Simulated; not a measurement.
# Cu2Cr4S7Se, a composed functional: a self-consistent calculation at fixed positions

Program: an electronic-structure code (development build), plane waves with its own PAW datasets. The cell is a crystal's, with a point defect. It was generated, and needn't be a real material.

## Input

Lengths are in Å, energies in eV and positions fractional. Keys for the starting density, mixing and convergence are left out.

```yaml
crystal:
  lattice:
    - [0.080446, 4.817338, 4.896118]
    - [5.056589, -0.001059, 4.977623]
    - [5.138091, 4.980345, -0.082561]
  atoms:
    - { symbol: Cu, position: [0.99251, 0.97674, 0.013969] }
    - { symbol: Cu, position: [0.242256, 0.213626, 0.297139] }
    - { symbol: Cr, position: [0.621765, 0.645627, 0.646277] }
    - { symbol: Cr, position: [0.15194, 0.620439, 0.599421] }
    - { symbol: Cr, position: [0.620091, 0.645041, 0.149543] }
    - { symbol: Cr, position: [0.594175, 0.132659, 0.609446] }
    - { symbol: S, position: [0.353476, 0.41014, 0.39839] }
    - { symbol: S, position: [0.374274, 0.820533, 0.855008] }
    - { symbol: S, position: [0.382188, 0.390659, 0.847743] }
    - { symbol: Se, position: [0.8675, 0.363994, 0.861779] }
    - { symbol: S, position: [0.882954, 0.35867, 0.383951] }
    - { symbol: S, position: [0.88062, 0.871393, 0.871241] }
    - { symbol: S, position: [0.38005, 0.857797, 0.375343] }
    - { symbol: S, position: [0.836542, 0.899852, 0.392562] }
kpoints:
  mp_grid: { grid: [3, 3, 3], shift: [0.0, 0.5, 0.5] }
magnetization:
  spin_polarized: false
scf:
  occupations: { method: fermi_dirac, width: 0.0149 }
  lower_state_search: "off"
hamiltonian:
  pseudopotentials: { kind: paw }
  xc: { exchange: rpbe, correlation: none }
basis:
  ecutwfc: 420
```

## Result

- Free energy: -38244.9283 eV per cell, -2731.7806 eV per atom (its zero depends on the PAW datasets)
- Energy extrapolated to zero smearing: -38244.9219 eV per cell
- Valence electrons: 152
- k-points at the start of the run: 14
- Spin: not polarised

Electrons near each atom are the smooth valence density's integral over a sphere (radii in Å: Cu 1.40, Cr 1.40, S 1.32, Se 1.40). The spheres may overlap, only waves up to 11 Å⁻¹ are summed, and the values aren't ionic charges.

| Atom | Electrons |
|---|---|
| Cu 1 | 19.18 |
| Cu 2 | 19.06 |
| Cr 3 | 13.89 |
| Cr 4 | 13.61 |
| Cr 5 | 13.24 |
| Cr 6 | 13.33 |
| S 7 | 5.66 |
| S 8 | 5.69 |
| S 9 | 5.34 |
| Se 10 | 15.22 |
| S 11 | 5.51 |
| S 12 | 5.47 |
| S 13 | 5.69 |
| S 14 | 5.52 |

Long-wave Fourier components of the smooth valence density, as its integral over the cell times exp(-iG·r), in electrons:

| h k l | d, Å | Re | Im |
|---|---|---|---|
| 0 0 1 | 5.874 | -3.80 | 6.25 |
| 0 1 0 | 5.747 | -2.35 | -1.41 |
| 1 1 1 | 5.743 | 11.0 | -3.66 |
| 1 0 0 | 5.620 | 3.26 | 4.50 |
| 0 1 1 | 5.055 | 2.72 | -7.41 |
| 1 1 0 | 4.976 | 2.22 | -10.4 |
| 1 0 1 | 4.895 | 3.83 | 13.1 |
| 1 1 2 | 3.575 | 39.0 | 15.0 |
| 0 1 -1 | 3.549 | 19.9 | 13.2 |
| 1 2 1 | 3.547 | 21.3 | 5.12 |
| 1 0 -1 | 3.545 | 39.3 | 11.6 |
| 1 -1 0 | 3.461 | 21.8 | 3.13 |
| 2 1 1 | 3.433 | 38.0 | 11.4 |
| 0 1 2 | 3.072 | 42.4 | 15.9 |

This state isn't known to be the ground state.
